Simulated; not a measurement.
# BiCl3, PBE: a self-consistent calculation at fixed positions

Program: an electronic-structure code (development build), plane waves with its own PAW datasets. The system is an isolated atom, molecule or cluster in a periodic box.

## Input

Lengths are in Å, energies in eV and positions fractional. Keys for the starting density, mixing and convergence are left out.

```yaml
crystal:
  lattice:
    - [11.927377, 0.0, 0.0]
    - [0.0, 11.927377, 0.0]
    - [0.0, 0.0, 11.927377]
  atoms:
    - { symbol: Bi, position: [0.5, 0.5, 0.5] }
    - { symbol: Cl, position: [0.698202938, 0.5, 0.5] }
    - { symbol: Cl, position: [0.400898531, 0.671648779, 0.5] }
    - { symbol: Cl, position: [0.400898531, 0.328351221, 0.5] }
kpoints:
  mp_grid: { grid: [1, 1, 1], shift: [0.0, 0.0, 0.0] }
magnetization:
  spin_polarized: false
scf:
  occupations: { method: fermi_dirac }
  lower_state_search: "off"
hamiltonian:
  pseudopotentials: { kind: paw }
  xc: pbe
basis:
  ecutwfc: 420
```

## Result

- Free energy: -15636.7021 eV per cell, -3909.1755 eV per atom (its zero depends on the PAW datasets)
- Energy extrapolated to zero smearing: -15636.7011 eV per cell
- Valence electrons: 36
- k-points at the start of the run: 1
- Spin: not polarised

Electrons near each atom are the smooth valence density's integral over a sphere (radii in Å: Bi 1.40, Cl 1.28). The spheres may overlap, only waves up to 11 Å⁻¹ are summed, and the values aren't ionic charges.

| Atom | Electrons |
|---|---|
| Bi 1 | 12.86 |
| Cl 2 | 6.23 |
| Cl 3 | 6.23 |
| Cl 4 | 6.23 |

Long-wave Fourier components of the smooth valence density, as its integral over the cell times exp(-iG·r), in electrons:

| h k l | d, Å | Re | Im |
|---|---|---|---|
| 0 0 1 | 11.927 | -34.4 | 0.00 |
| 0 1 0 | 11.927 | -27.1 | 0.00 |
| 1 0 0 | 11.927 | -27.1 | -1.50 |
| 0 1 1 | 8.434 | 25.9 | 0.00 |
| 0 1 -1 | 8.434 | 25.9 | 0.00 |
| 1 0 1 | 8.434 | 25.9 | 1.43 |
| 1 0 -1 | 8.434 | 25.9 | 1.43 |
| 1 1 0 | 8.434 | 20.2 | -2.59 |
| 1 -1 0 | 8.434 | 20.2 | -2.59 |
| 1 1 1 | 6.886 | -19.4 | 2.46 |
| 1 1 -1 | 6.886 | -19.4 | 2.46 |
| 1 -1 1 | 6.886 | -19.4 | 2.46 |
| 1 -1 -1 | 6.886 | -19.4 | 2.46 |
| 0 0 2 | 5.964 | 30.1 | 0.00 |

This state isn't known to be the ground state.
